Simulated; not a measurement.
# MgSb, a composed functional: a self-consistent calculation at fixed positions

Program: an electronic-structure code (development build), plane waves with its own PAW datasets. The cell is a known structure type with other elements put in, at an estimated volume, with no exact symmetry. It was generated, and needn't be a real material.

## Input

Lengths are in Å, energies in eV and positions fractional. Keys for the starting density, mixing and convergence are left out.

```yaml
crystal:
  lattice:
    - [0.01197447, 2.87287993, 2.88584898]
    - [2.91689469, 0.05692202, 2.84090244]
    - [3.02045161, 2.9314893, -0.0466349]
  atoms:
    - { symbol: Mg, position: [0.574252, 0.488459, 0.430776] }
    - { symbol: Sb, position: [0.028004, 0.954401, 0.005535] }
kpoints:
  mp_grid: { grid: [5, 6, 5], shift: [0.5, 0.0, 0.0] }
magnetization:
  spin_polarized: false
scf:
  occupations: { method: gaussian, width: 0.0317 }
  lower_state_search: "off"
hamiltonian:
  pseudopotentials: { kind: paw }
  xc: { exchange: r2scan, correlation: pbe }
basis:
  ecutwfc: 500
```

## Result

- Free energy: -8425.3613 eV per cell, -4212.6806 eV per atom (its zero depends on the PAW datasets)
- Energy extrapolated to zero smearing: -8425.3609 eV per cell
- Valence electrons: 25
- k-points at the start of the run: 76
- Spin: not polarised

Electrons near each atom are the smooth valence density's integral over a sphere (radii in Å: Mg 1.40, Sb 1.40). The spheres may overlap, only waves up to 11 Å⁻¹ are summed, and the values aren't ionic charges.

| Atom | Electrons |
|---|---|
| Mg 1 | 8.93 |
| Sb 2 | 13.20 |

Long-wave Fourier components of the smooth valence density, as its integral over the cell times exp(-iG·r), in electrons:

| h k l | d, Å | Re | Im |
|---|---|---|---|
| 0 0 1 | 3.436 | 3.12 | -3.53 |
| 1 1 1 | 3.364 | 2.32 | 0.44 |
| 1 0 0 | 3.346 | 2.98 | 1.65 |
| 0 1 0 | 3.278 | 1.87 | 2.20 |
| 0 1 1 | 2.960 | 14.6 | 5.60 |
| 1 1 0 | 2.886 | 14.9 | -1.73 |
| 1 0 1 | 2.872 | 15.2 | -1.99 |
| 1 1 2 | 2.103 | 11.4 | 2.97 |
| 1 0 -1 | 2.099 | 9.72 | -5.52 |
| 2 1 1 | 2.036 | 11.2 | -2.99 |
| 0 1 -1 | 2.035 | 11.1 | -0.20 |
| 1 2 1 | 2.035 | 11.3 | 2.76 |
| 1 -1 0 | 2.022 | 10.3 | -5.62 |
| 0 1 2 | 1.812 | 1.83 | -3.31 |

This state isn't known to be the ground state.
